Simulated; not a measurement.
# Si8Lu4Pt8, a composed functional: a self-consistent calculation at fixed positions

Program: an electronic-structure code (development build), plane waves with its own PAW datasets. The cell is a slab in vacuum. It was generated, and needn't be a real material.

## Input

Lengths are in Å, energies in eV and positions fractional. Keys for the starting density, mixing and convergence are left out.

```yaml
crystal:
  lattice:
    - [6.017248, 0.0, 0.0]
    - [-1.499024, 3.670182, 0.0]
    - [0.0, 0.0, 30.96038611]
  atoms:
    - { symbol: Si, position: [0.26685, 0.619077, 0.29286462] }
    - { symbol: Si, position: [0.63825, 0.790945, 0.41008999] }
    - { symbol: Si, position: [0.970872, 0.048516, 0.53667287] }
    - { symbol: Si, position: [0.286923, 0.238588, 0.64821633] }
    - { symbol: Si, position: [0.886038, 0.463011, 0.31866474] }
    - { symbol: Si, position: [0.211213, 0.660011, 0.44207709] }
    - { symbol: Si, position: [0.540577, 0.789636, 0.55860831] }
    - { symbol: Si, position: [0.799066, 0.030322, 0.68149808] }
    - { symbol: Lu, position: [0.299901, 0.176879, 0.36864295] }
    - { symbol: Lu, position: [0.56806, 0.296638, 0.48722424] }
    - { symbol: Lu, position: [0.901702, 0.535601, 0.60515952] }
    - { symbol: Lu, position: [0.206189, 0.723908, 0.72545562] }
    - { symbol: Pt, position: [0.540445, 0.313037, 0.27454438] }
    - { symbol: Pt, position: [0.849004, 0.472141, 0.40643539] }
    - { symbol: Pt, position: [0.153308, 0.646915, 0.52023901] }
    - { symbol: Pt, position: [0.434134, 0.787557, 0.63387981] }
    - { symbol: Pt, position: [0.663381, 0.879486, 0.33958477] }
    - { symbol: Pt, position: [0.988028, 0.996091, 0.46148102] }
    - { symbol: Pt, position: [0.323693, 0.264554, 0.5822962] }
    - { symbol: Pt, position: [0.623602, 0.374999, 0.69155937] }
kpoints:
  mp_grid: { grid: [3, 5, 1], shift: [0.5, 0.0, 0.0] }
magnetization:
  spin_polarized: false
scf:
  occupations: { method: fermi_dirac }
  lower_state_search: "off"
hamiltonian:
  pseudopotentials: { kind: paw }
  xc: { exchange: pbe, correlation: pbe }
efield:
  axis: 3
  dipole_correction: true
basis:
  ecutwfc: 420
```

## Result

- Free energy: -164207.1618 eV per cell, -8210.3581 eV per atom (its zero depends on the PAW datasets)
- Energy extrapolated to zero smearing: -164206.9853 eV per cell
- Valence electrons: 276
- k-points at the start of the run: 8
- Spin: not polarised

Electrons near each atom are the smooth valence density's integral over a sphere (radii in Å: Si 1.40, Lu 1.40, Pt 1.40). The spheres may overlap, only waves up to 11 Å⁻¹ are summed, and the values aren't ionic charges.

| Atom | Electrons |
|---|---|
| Si 1 | 3.38 |
| Si 2 | 4.51 |
| Si 3 | 4.27 |
| Si 4 | 5.22 |
| Si 5 | 3.79 |
| Si 6 | 4.04 |
| Si 7 | 4.18 |
| Si 8 | 4.15 |
| Lu 9 | 22.85 |
| Lu 10 | 22.87 |
| Lu 11 | 22.89 |
| Lu 12 | 22.66 |
| Pt 13 | 16.94 |
| Pt 14 | 17.51 |
| Pt 15 | 17.47 |
| Pt 16 | 17.72 |
| Pt 17 | 17.35 |
| Pt 18 | 17.44 |
| Pt 19 | 17.81 |
| Pt 20 | 17.46 |

Long-wave Fourier components of the smooth valence density, as its integral over the cell times exp(-iG·r), in electrons:

| h k l | d, Å | Re | Im |
|---|---|---|---|
| 0 0 1 | 30.960 | -183 | 11.9 |
| 0 0 2 | 15.480 | 15.3 | -6.07 |
| 0 0 3 | 10.320 | 51.4 | -6.68 |
| 0 0 4 | 7.740 | -11.0 | 5.42 |
| 0 0 5 | 6.192 | -19.5 | 5.87 |
| 1 0 0 | 5.571 | -23.7 | -11.3 |
| 1 0 1 | 5.482 | 25.9 | 16.0 |
| 1 0 -1 | 5.482 | -17.6 | -8.21 |
| 1 0 2 | 5.242 | 13.6 | 4.00 |
| 1 0 -2 | 5.242 | 40.6 | 3.48 |
| 0 0 6 | 5.160 | 1.20 | -2.54 |
| 1 0 3 | 4.902 | -29.2 | -13.3 |
| 1 0 -3 | 4.902 | -26.2 | 20.0 |
| 1 0 4 | 4.521 | -13.5 | -0.61 |

This state isn't known to be the ground state.
